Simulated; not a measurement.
# IrO3K, PBE +U: a self-consistent calculation at fixed positions

Program: an electronic-structure code (development build), plane waves with its own PAW datasets. The cell is a known structure type with other elements put in, at an estimated volume. It was generated, and needn't be a real material.

## Input

Lengths are in Å, energies in eV and positions fractional. Keys for the starting density, mixing and convergence are left out.

```yaml
crystal:
  lattice:
    - [3.89878145, 0.0, 0.0]
    - [0.0, 3.89878145, 0.0]
    - [0.0, 0.0, 3.89878145]
  atoms:
    - { symbol: Ir, position: [0.0, 0.0, 0.0], spin: 1.0 }
    - { symbol: O, position: [0.5, 0.0, 0.0] }
    - { symbol: O, position: [0.0, 0.5, 0.0] }
    - { symbol: O, position: [0.0, 0.0, 0.5] }
    - { symbol: K, position: [0.5, 0.5, 0.5] }
kpoints:
  mp_grid: { grid: [5, 5, 5], shift: [0.0, 0.0, 0.0] }
magnetization:
  spin_polarized: true
scf:
  occupations: { method: fermi_dirac, width: 0.0131 }
hamiltonian:
  pseudopotentials: { kind: paw }
  xc: pbe
  hubbard:
    sites: [{ species: Ir, l: d, u_eff: 3.19 }]
    projectors: all-electron-ortho-atomic
basis:
  ecutwfc: 420
```

## Result

- Free energy: -15169.6710 eV per cell, -3033.9342 eV per atom (its zero depends on the PAW datasets)
- Energy extrapolated to zero smearing: -15169.6704 eV per cell
- Valence electrons: 44
- k-points at the start of the run: 10
- Spin: collinear
- Total spin moment of the cell: about 1.9 μB

Electrons near each atom are the smooth valence density's integral over a sphere (radii in Å: Ir 1.40, O 0.95, K 1.40). The spheres may overlap, only waves up to 11 Å⁻¹ are summed, and the values aren't ionic charges. The spin moments are the program's own, from other spheres that don't overlap.

| Atom | Electrons | Spin moment, μB |
|---|---|---|
| Ir 1 | 16.66 | 0.64 |
| O 2 | 5.74 | 0.28 |
| O 3 | 5.74 | 0.28 |
| O 4 | 5.74 | 0.28 |
| K 5 | 7.96 | 0.01 |

Eigenvalues of the Hubbard occupation matrices (spin up; spin down):

- Ir 1 5d: 0.43 0.43 0.98 0.98 0.98; 0.43 0.43 0.73 0.73 0.73

Long-wave Fourier components of the smooth valence density, as the integral over the cell of the density times exp(-iG·r), in electrons:

| h k l | d, Å | Re | Im |
|---|---|---|---|
| 0 0 1 | 3.899 | 10.7 | 0.00 |
| 0 1 0 | 3.899 | 10.7 | 0.00 |
| 1 0 0 | 3.899 | 10.7 | 0.00 |
| 0 1 1 | 2.757 | 9.32 | 0.00 |
| 0 1 -1 | 2.757 | 9.32 | 0.00 |
| 1 0 1 | 2.757 | 9.32 | 0.00 |
| 1 0 -1 | 2.757 | 9.32 | 0.00 |
| 1 1 0 | 2.757 | 9.32 | 0.00 |
| 1 -1 0 | 2.757 | 9.32 | 0.00 |
| 1 1 1 | 2.251 | -7.12 | 0.00 |
| 1 1 -1 | 2.251 | -7.12 | 0.00 |
| 1 -1 1 | 2.251 | -7.12 | 0.00 |
| 1 -1 -1 | 2.251 | -7.12 | 0.00 |
| 0 0 2 | 1.949 | 16.9 | 0.00 |

This state isn't known to be the ground state.
